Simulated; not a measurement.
# Re2Si4, PBE: a self-consistent calculation at fixed positions

Program: an electronic-structure code (development build), plane waves with its own PAW datasets. The cell is a known structure type with other elements put in, at an estimated volume. It was generated, and needn't be a real material.

## Input

Lengths are in Å, energies in eV and positions fractional. Keys for the starting density, mixing and convergence are left out.

```yaml
crystal:
  lattice:
    - [1.75781, 3.044612, 0.0]
    - [-1.75781, 3.044612, 0.0]
    - [0.0, 0.0, 9.06545]
  atoms:
    - { symbol: Re, position: [0.3333, 0.3334, 0.25] }
    - { symbol: Re, position: [0.6666, 0.6667, 0.75] }
    - { symbol: Si, position: [0.3333, 0.3334, 0.548] }
    - { symbol: Si, position: [0.6666, 0.6667, 0.048] }
    - { symbol: Si, position: [0.3333, 0.3334, 0.952] }
    - { symbol: Si, position: [0.6667, 0.6667, 0.452] }
kpoints:
  mp_grid: { grid: [6, 6, 2], shift: [0.0, 0.0, 0.5] }
magnetization:
  spin_polarized: false
scf:
  occupations: { method: fermi_dirac }
  lower_state_search: "off"
hamiltonian:
  pseudopotentials: { kind: paw }
  xc: pbe
basis:
  ecutwfc: 420
```

## Result

- Free energy: -24275.2360 eV per cell, -4045.8727 eV per atom (its zero depends on the PAW datasets)
- Energy extrapolated to zero smearing: -24275.1612 eV per cell
- Valence electrons: 46
- k-points at the start of the run: 36
- Spin: not polarised

Electrons near each atom are the smooth valence density's integral over a sphere (radii in Å: Re 1.40, Si 1.40). The spheres may overlap, only waves up to 11 Å⁻¹ are summed, and the values aren't ionic charges.

| Atom | Electrons |
|---|---|
| Re 1 | 13.41 |
| Re 2 | 13.41 |
| Si 3 | 4.00 |
| Si 4 | 4.00 |
| Si 5 | 4.00 |
| Si 6 | 4.00 |

Long-wave Fourier components of the smooth valence density, as the integral over the cell of the density times exp(-iG·r), in electrons:

| h k l | d, Å | Re | Im |
|---|---|---|---|
| 0 0 2 | 4.533 | -15.1 | 0.00 |
| 0 1 0 | 3.045 | -10.6 | 0.00 |
| 1 0 0 | 3.045 | -10.6 | 0.00 |
| 1 1 0 | 3.045 | -10.6 | 0.00 |
| 0 1 1 | 2.886 | -12.6 | 0.00 |
| 0 1 -1 | 2.886 | 12.6 | 0.00 |
| 1 0 1 | 2.886 | -12.6 | 0.00 |
| 1 0 -1 | 2.886 | 12.6 | 0.00 |
| 1 1 1 | 2.886 | 12.6 | 0.00 |
| 1 1 -1 | 2.886 | -12.6 | 0.00 |
| 0 1 2 | 2.527 | 5.56 | 0.00 |
| 0 1 -2 | 2.527 | 5.56 | 0.00 |
| 1 0 2 | 2.527 | 5.56 | 0.00 |
| 1 0 -2 | 2.527 | 5.56 | 0.00 |

This state isn't known to be the ground state.
